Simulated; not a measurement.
# Si2Cr2Er2, PBE: a self-consistent calculation at fixed positions

Program: an electronic-structure code (development build), plane waves with its own PAW datasets. The cell is a known structure type with other elements put in, then strained and with its atoms displaced. It was generated, and needn't be a real material.

## Input

Lengths are in Å, energies in eV and positions fractional. Keys for the starting density, mixing and convergence are left out.

```yaml
crystal:
  lattice:
    - [4.138629, 0.008452, -0.009305]
    - [-2.061995, 3.602191, -0.003734]
    - [-0.016448, -0.017118, 7.349008]
  atoms:
    - { symbol: Si, position: [0.432689, 0.645909, 0.768669] }
    - { symbol: Si, position: [0.599269, 0.286538, 0.236918] }
    - { symbol: Cr, position: [0.389019, 0.671005, 0.251282], spin: 3.0 }
    - { symbol: Cr, position: [0.675272, 0.327907, 0.777721], spin: 3.0 }
    - { symbol: Er, position: [0.939904, 0.974161, 0.002871], spin: 3.0 }
    - { symbol: Er, position: [0.975493, 0.015628, 0.502297], spin: 3.0 }
kpoints:
  mp_grid: { grid: [5, 5, 3], shift: [0.5, 0.0, 0.5] }
magnetization:
  spin_polarized: true
scf:
  occupations: { method: methfessel_paxton, width: 0.2578 }
hamiltonian:
  pseudopotentials: { kind: paw }
  xc: pbe
basis:
  ecutwfc: 420
```

## Result

- Free energy: -32199.6467 eV per cell, -5366.6078 eV per atom (its zero depends on the PAW datasets)
- Energy extrapolated to zero smearing: -32199.6409 eV per cell
- Valence electrons: 80
- k-points at the start of the run: 38
- Spin: collinear
- Total spin moment of the cell: about 11.0 μB

Electrons near each atom are the smooth valence density's integral over a sphere (radii in Å: Si 1.40, Cr 1.40, Er 1.40). The spheres may overlap, only waves up to 11 Å⁻¹ are summed, and the values aren't ionic charges. The spin moments are the program's own, from other spheres that don't overlap.

| Atom | Electrons | Spin moment, μB |
|---|---|---|
| Si 1 | 3.97 | -0.04 |
| Si 2 | 3.77 | -0.04 |
| Cr 3 | 13.67 | 2.30 |
| Cr 4 | 13.68 | 2.12 |
| Er 5 | 20.21 | 2.63 |
| Er 6 | 20.00 | 2.64 |

Long-wave Fourier components of the smooth valence density, as its integral over the cell times exp(-iG·r), in electrons:

| h k l | d, Å | Re | Im |
|---|---|---|---|
| 0 0 1 | 7.349 | 2.83 | -0.27 |
| 0 0 2 | 3.674 | 8.38 | 2.88 |
| 0 1 0 | 3.606 | 20.7 | 0.71 |
| 1 0 0 | 3.596 | 15.0 | 11.4 |
| 1 -1 0 | 3.583 | 23.1 | 9.22 |
| 0 1 -1 | 3.244 | -15.9 | 2.91 |
| 1 0 -1 | 3.238 | 11.8 | 1.88 |
| 0 1 1 | 3.232 | 13.9 | 1.90 |
| 1 -1 -1 | 3.223 | -15.9 | 0.84 |
| 1 0 1 | 3.222 | -15.4 | 7.86 |
| 1 -1 1 | 3.219 | 14.2 | -4.74 |
| 0 1 -2 | 2.580 | 31.7 | 2.85 |
| 1 0 -2 | 2.578 | 38.2 | 7.22 |
| 0 1 2 | 2.568 | 36.0 | -1.78 |

This state isn't known to be the ground state. An open f shell has many self-consistent states, and a run often ends in a higher one.
